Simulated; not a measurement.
# F4Be, r2SCAN: a self-consistent calculation at fixed positions

Program: an electronic-structure code (development build), plane waves with its own PAW datasets. The system is an isolated atom, molecule or cluster in a periodic box.

## Input

Lengths are in Å, energies in eV and positions fractional. Keys for the starting density, mixing and convergence are left out.

```yaml
crystal:
  lattice:
    - [12.456279, 0.0, 0.0]
    - [0.0, 12.563861, 0.0]
    - [0.0, 0.0, 12.494567]
  atoms:
    - { symbol: F, position: [0.481406793, 0.4200012, 0.579141288] }
    - { symbol: F, position: [0.422152335, 0.51975472, 0.44124491] }
    - { symbol: Be, position: [0.515837544, 0.483802278, 0.488826021] }
    - { symbol: F, position: [0.577847665, 0.418537535, 0.420858712] }
    - { symbol: F, position: [0.577766151, 0.581462465, 0.533530152] }
kpoints:
  mp_grid: { grid: [1, 1, 1], shift: [0.0, 0.0, 0.0] }
magnetization:
  spin_polarized: false
scf:
  occupations: { method: gaussian, width: 0.1089 }
  lower_state_search: "off"
hamiltonian:
  pseudopotentials: { kind: paw }
  xc: r2scan
basis:
  ecutwfc: 500
```

## Result

- Free energy: -3327.2631 eV per cell, -665.4526 eV per atom (its zero depends on the PAW datasets)
- Energy extrapolated to zero smearing: -3327.1795 eV per cell
- Valence electrons: 30
- k-points at the start of the run: 1
- Spin: not polarised

Electrons near each atom are the smooth valence density's integral over a sphere (radii in Å: F 0.96, Be 1.31). The spheres may overlap, only waves up to 11 Å⁻¹ are summed, and the values aren't ionic charges.

| Atom | Electrons |
|---|---|
| F 1 | 6.58 |
| F 2 | 6.63 |
| Be 3 | 8.30 |
| F 4 | 6.62 |
| F 5 | 6.54 |

Long-wave Fourier components of the smooth valence density, as its integral over the cell times exp(-iG·r), in electrons:

| h k l | d, Å | Re | Im |
|---|---|---|---|
| 0 1 0 | 12.564 | -26.7 | -2.65 |
| 0 0 1 | 12.495 | -27.1 | -1.17 |
| 1 0 0 | 12.456 | -26.9 | 2.61 |
| 0 1 1 | 8.859 | 23.7 | 3.22 |
| 0 1 -1 | 8.859 | 24.6 | 0.62 |
| 1 1 0 | 8.846 | 23.9 | 0.83 |
| 1 -1 0 | 8.846 | 23.9 | -4.53 |
| 1 0 1 | 8.821 | 24.4 | -1.76 |
| 1 0 -1 | 8.821 | 24.2 | -3.07 |
| 1 1 1 | 7.220 | -21.2 | -2.50 |
| 1 1 -1 | 7.220 | -21.8 | 1.94 |
| 1 -1 1 | 7.220 | -21.9 | 4.30 |
| 1 -1 -1 | 7.220 | -21.6 | 3.12 |
| 0 2 0 | 6.282 | 18.1 | 4.23 |

This state isn't known to be the ground state.
